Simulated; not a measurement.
# AlPF4, PBEsol: a self-consistent calculation at fixed positions

Program: an electronic-structure code (development build), plane waves with its own PAW datasets. The cell is a known structure type with other elements put in, then strained and with its atoms displaced. It was generated, and needn't be a real material.

## Input

Lengths are in Å, energies in eV and positions fractional. Keys for the starting density, mixing and convergence are left out.

```yaml
crystal:
  lattice:
    - [-2.579094, 2.495112, 3.521256]
    - [2.452631, -2.430704, 3.380994]
    - [2.580412, 2.432021, -3.473925]
  atoms:
    - { symbol: Al, position: [0.999002, 0.966785, 0.994781] }
    - { symbol: P, position: [0.279887, 0.742125, 0.517835] }
    - { symbol: F, position: [0.390484, 0.45614, 0.516632] }
    - { symbol: F, position: [0.56116, 0.091572, 0.981982] }
    - { symbol: F, position: [0.920616, 0.850165, 0.52327] }
    - { symbol: F, position: [0.116845, 0.59396, 0.012843] }
kpoints:
  mp_grid: { grid: [5, 5, 5], shift: [0.5, 0.5, 0.0] }
magnetization:
  spin_polarized: false
scf:
  occupations: { method: gaussian, width: 0.2549 }
  lower_state_search: "off"
hamiltonian:
  pseudopotentials: { kind: paw }
  xc: pbesol
basis:
  ecutwfc: 420
```

## Result

- Free energy: -4462.4117 eV per cell, -743.7353 eV per atom (its zero depends on the PAW datasets)
- Energy extrapolated to zero smearing: -4462.3870 eV per cell
- Valence electrons: 36
- k-points at the start of the run: 63
- Spin: not polarised

Electrons near each atom are the smooth valence density's integral over a sphere (radii in Å: Al 1.40, P 1.39, F 0.96). The spheres may overlap, only waves up to 11 Å⁻¹ are summed, and the values aren't ionic charges.

| Atom | Electrons |
|---|---|
| Al 1 | 2.25 |
| P 2 | 6.99 |
| F 3 | 6.89 |
| F 4 | 6.74 |
| F 5 | 6.71 |
| F 6 | 6.73 |

Long-wave Fourier components of the smooth valence density, as its integral over the cell times exp(-iG·r), in electrons:

| h k l | d, Å | Re | Im |
|---|---|---|---|
| 1 0 -1 | 4.138 | 0.17 | 2.47 |
| 1 0 0 | 4.045 | 0.19 | -5.17 |
| 0 1 0 | 3.995 | -1.18 | 6.06 |
| 0 1 -1 | 3.974 | 3.35 | -6.38 |
| 0 0 1 | 3.522 | -1.30 | 1.82 |
| 1 -1 0 | 3.518 | -2.33 | -0.08 |
| 1 1 -1 | 3.449 | -8.51 | 0.10 |
| 1 -1 -1 | 2.515 | -17.3 | -1.18 |
| 2 0 -1 | 2.513 | 2.69 | -18.0 |
| 1 1 -2 | 2.479 | -1.55 | 18.1 |
| 1 -1 1 | 2.463 | -16.7 | 0.59 |
| 1 1 0 | 2.449 | 0.46 | 17.0 |
| 0 2 -1 | 2.416 | 2.92 | -15.7 |
| 2 -1 -1 | 2.156 | -1.80 | 4.36 |

This state isn't known to be the ground state.
